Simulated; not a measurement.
# TiSbNi, r2SCAN with spin-orbit coupling: a self-consistent calculation at fixed positions

Program: an electronic-structure code (development build), plane waves with its own PAW datasets. The cell is strained, with displaced atoms. It was generated, and needn't be a real material.

## Input

Lengths are in Å, energies in eV and positions fractional. Keys for the starting density, mixing and convergence are left out.

```yaml
crystal:
  lattice:
    - [-0.00733, 2.87189, 2.889251]
    - [2.890379, -0.005963, 2.887884]
    - [2.909056, 2.889199, -0.02464]
  atoms:
    - { symbol: Ti, position: [0.30055, 0.270067, 0.172964] }
    - { symbol: Sb, position: [0.390841, 0.589403, 0.505574] }
    - { symbol: Ni, position: [0.932997, 0.986454, 0.041115] }
kpoints:
  mp_grid: { grid: [5, 5, 5], shift: [0.5, 0.0, 0.0] }
magnetization:
  noncollinear: true
  spin_orbit: true
scf:
  occupations: { method: fermi_dirac, width: 0.0129 }
hamiltonian:
  pseudopotentials: { kind: paw_fr }
  xc: r2scan
basis:
  ecutwfc: 500
```

## Result

- Free energy: -14833.5516 eV per cell, -4944.5172 eV per atom (its zero depends on the PAW datasets)
- Energy extrapolated to zero smearing: -14833.5510 eV per cell
- Valence electrons: 45
- k-points at the start of the run: 63
- Spin: spinor wavefunctions, with every site's spin moment under 0.01 μB

Electrons near each atom are the smooth valence density's integral over a sphere (radii in Å: Ti 1.40, Sb 1.40, Ni 1.38). The spheres may overlap, only waves up to 11 Å⁻¹ are summed, and the values aren't ionic charges.

| Atom | Electrons |
|---|---|
| Ti 1 | 11.84 |
| Sb 2 | 13.72 |
| Ni 3 | 17.95 |

Long-wave Fourier components of the smooth valence density, as its integral over the cell times exp(-iG·r), in electrons:

| h k l | d, Å | Re | Im |
|---|---|---|---|
| 0 0 1 | 3.367 | 7.91 | -10.4 |
| 1 0 0 | 3.340 | 3.03 | -7.81 |
| 0 1 0 | 3.338 | 5.10 | -1.51 |
| 1 1 1 | 3.329 | 3.90 | 10.6 |
| 0 1 1 | 2.903 | 13.7 | -9.77 |
| 1 1 0 | 2.901 | 13.9 | 10.7 |
| 1 0 1 | 2.883 | 13.1 | 6.22 |
| 1 0 -1 | 2.061 | 16.5 | 7.16 |
| 0 1 -1 | 2.053 | 19.3 | -2.21 |
| 1 1 2 | 2.050 | 21.0 | 2.71 |
| 1 2 1 | 2.043 | 20.3 | 0.35 |
| 1 -1 0 | 2.042 | 16.8 | 8.30 |
| 2 1 1 | 2.037 | 17.5 | 9.48 |
| 1 1 -1 | 1.757 | -1.36 | 3.31 |

This state isn't known to be the ground state.
